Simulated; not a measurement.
# Tm2Ga2Al, r2SCAN: a self-consistent calculation at fixed positions

Program: an electronic-structure code (development build), plane waves with its own PAW datasets. The cell is a known structure type with other elements put in, at an estimated volume. It was generated, and needn't be a real material.

## Input

Lengths are in Å, energies in eV and positions fractional. Keys for the starting density, mixing and convergence are left out.

```yaml
crystal:
  lattice:
    - [0.0, 0.0, 4.033147]
    - [4.279145, -2.903886, 2.016574]
    - [4.279145, 2.903886, -2.016574]
  atoms:
    - { symbol: Tm, position: [0.5, 0.71287, 0.71287] }
    - { symbol: Tm, position: [0.5, 0.28713, 0.28713] }
    - { symbol: Ga, position: [0.7899, 0.7101, 0.2899] }
    - { symbol: Ga, position: [0.2101, 0.2899, 0.7101] }
    - { symbol: Al, position: [0.0, 0.0, 0.0] }
kpoints:
  mp_grid: { grid: [5, 4, 4], shift: [0.5, 0.5, 0.5] }
magnetization:
  spin_polarized: false
scf:
  occupations: { method: cold, width: 0.0681 }
  lower_state_search: standard
hamiltonian:
  pseudopotentials: { kind: paw }
  xc: r2scan
basis:
  ecutwfc: 500
```

## Result

- Free energy: -33966.9907 eV per cell, -6793.3981 eV per atom (its zero depends on the PAW datasets)
- Energy extrapolated to zero smearing: -33966.9955 eV per cell
- Valence electrons: 75
- k-points at the start of the run: 26
- Spin: not polarised

Electrons near each atom are the smooth valence density's integral over a sphere (radii in Å: Tm 1.40, Ga 1.40, Al 1.40). The spheres may overlap, only waves up to 11 Å⁻¹ are summed, and the values aren't ionic charges.

| Atom | Electrons |
|---|---|
| Tm 1 | 20.91 |
| Tm 2 | 20.91 |
| Ga 3 | 12.32 |
| Ga 4 | 12.32 |
| Al 5 | 2.15 |

Long-wave Fourier components of the smooth valence density, as its integral over the cell times exp(-iG·r), in electrons:

| h k l | d, Å | Re | Im |
|---|---|---|---|
| 0 0 1 | 4.806 | -12.8 | 0.00 |
| 0 1 0 | 4.806 | -12.8 | 0.00 |
| 0 1 1 | 4.279 | -10.5 | 0.00 |
| 1 0 -1 | 3.648 | -11.1 | 0.00 |
| 1 1 0 | 3.648 | -11.1 | 0.00 |
| 1 0 0 | 3.313 | -27.7 | 0.00 |
| 1 1 -1 | 3.313 | -27.7 | 0.00 |
| 0 1 -1 | 2.904 | 15.6 | 0.00 |
| 1 0 -2 | 2.619 | 30.2 | 0.00 |
| 1 1 1 | 2.619 | 30.2 | 0.00 |
| 1 2 0 | 2.619 | 30.2 | 0.00 |
| 1 -1 -1 | 2.619 | 30.2 | 0.00 |
| 0 1 2 | 2.561 | 14.5 | 0.00 |
| 0 2 1 | 2.561 | 14.5 | 0.00 |

This state isn't known to be the ground state.
